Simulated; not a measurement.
# RhFe2, a composed functional: a self-consistent calculation at fixed positions

Program: an electronic-structure code (development build), plane waves with its own PAW datasets. The cell is a known structure type with other elements put in, at an estimated volume. It was generated, and needn't be a real material.

## Input

Lengths are in Å, energies in eV and positions fractional. Keys for the starting density, mixing and convergence are left out.

```yaml
crystal:
  lattice:
    - [3.702424, 0.0, 0.0]
    - [0.0, 3.702424, 0.0]
    - [0.0, 0.0, 2.438995]
  atoms:
    - { symbol: Rh, position: [0.0, 0.0, 0.0], spin: 1.0 }
    - { symbol: Fe, position: [0.0, 0.5, 0.5], spin: -4.0 }
    - { symbol: Fe, position: [0.5, 0.0, 0.5], spin: 4.0 }
kpoints:
  mp_grid: { grid: [5, 5, 7], shift: [0, 0, 0] }
magnetization:
  spin_polarized: true
scf:
  occupations: { method: fermi_dirac, width: 0.0266 }
hamiltonian:
  pseudopotentials: { kind: paw }
  xc: { preset: r2scan0, exx: 0.364 }
basis:
  ecutwfc: 500
```

## Result

- Free energy: -15374.0144 eV per cell, -5124.6715 eV per atom (its zero depends on the PAW datasets)
- Energy extrapolated to zero smearing: -15374.0144 eV per cell
- Valence electrons: 49
- k-points at the start of the run: 36
- Spin: collinear
- Total spin moment of the cell: about 7.0 μB

Electrons near each atom are the smooth valence density's integral over a sphere (radii in Å: Rh 1.40, Fe 1.40). The spheres may overlap, only waves up to 11 Å⁻¹ are summed, and the values aren't ionic charges. The spin moments are the program's own, from other spheres that don't overlap.

| Atom | Electrons | Spin moment, μB |
|---|---|---|
| Rh 1 | 18.15 | 0.80 |
| Fe 2 | 16.90 | 3.06 |
| Fe 3 | 16.79 | 3.39 |

Long-wave Fourier components of the smooth valence density, as its integral over the cell times exp(-iG·r), in electrons:

| h k l | d, Å | Re | Im |
|---|---|---|---|
| 0 1 0 | 3.702 | 12.4 | 0.00 |
| 1 0 0 | 3.702 | 12.6 | 0.00 |
| 1 1 0 | 2.618 | -11.5 | 0.00 |
| 1 -1 0 | 2.618 | -11.5 | 0.00 |
| 0 0 1 | 2.439 | -11.0 | 0.00 |
| 0 1 1 | 2.037 | 6.94 | 0.00 |
| 0 1 -1 | 2.037 | 6.94 | 0.00 |
| 1 0 1 | 2.037 | 6.75 | 0.00 |
| 1 0 -1 | 2.037 | 6.75 | 0.00 |
| 0 2 0 | 1.851 | 21.5 | 0.00 |
| 2 0 0 | 1.851 | 21.3 | 0.00 |
| 1 1 1 | 1.785 | 20.4 | 0.00 |
| 1 1 -1 | 1.785 | 20.4 | 0.00 |
| 1 -1 1 | 1.785 | 20.4 | 0.00 |

This state isn't known to be the ground state.
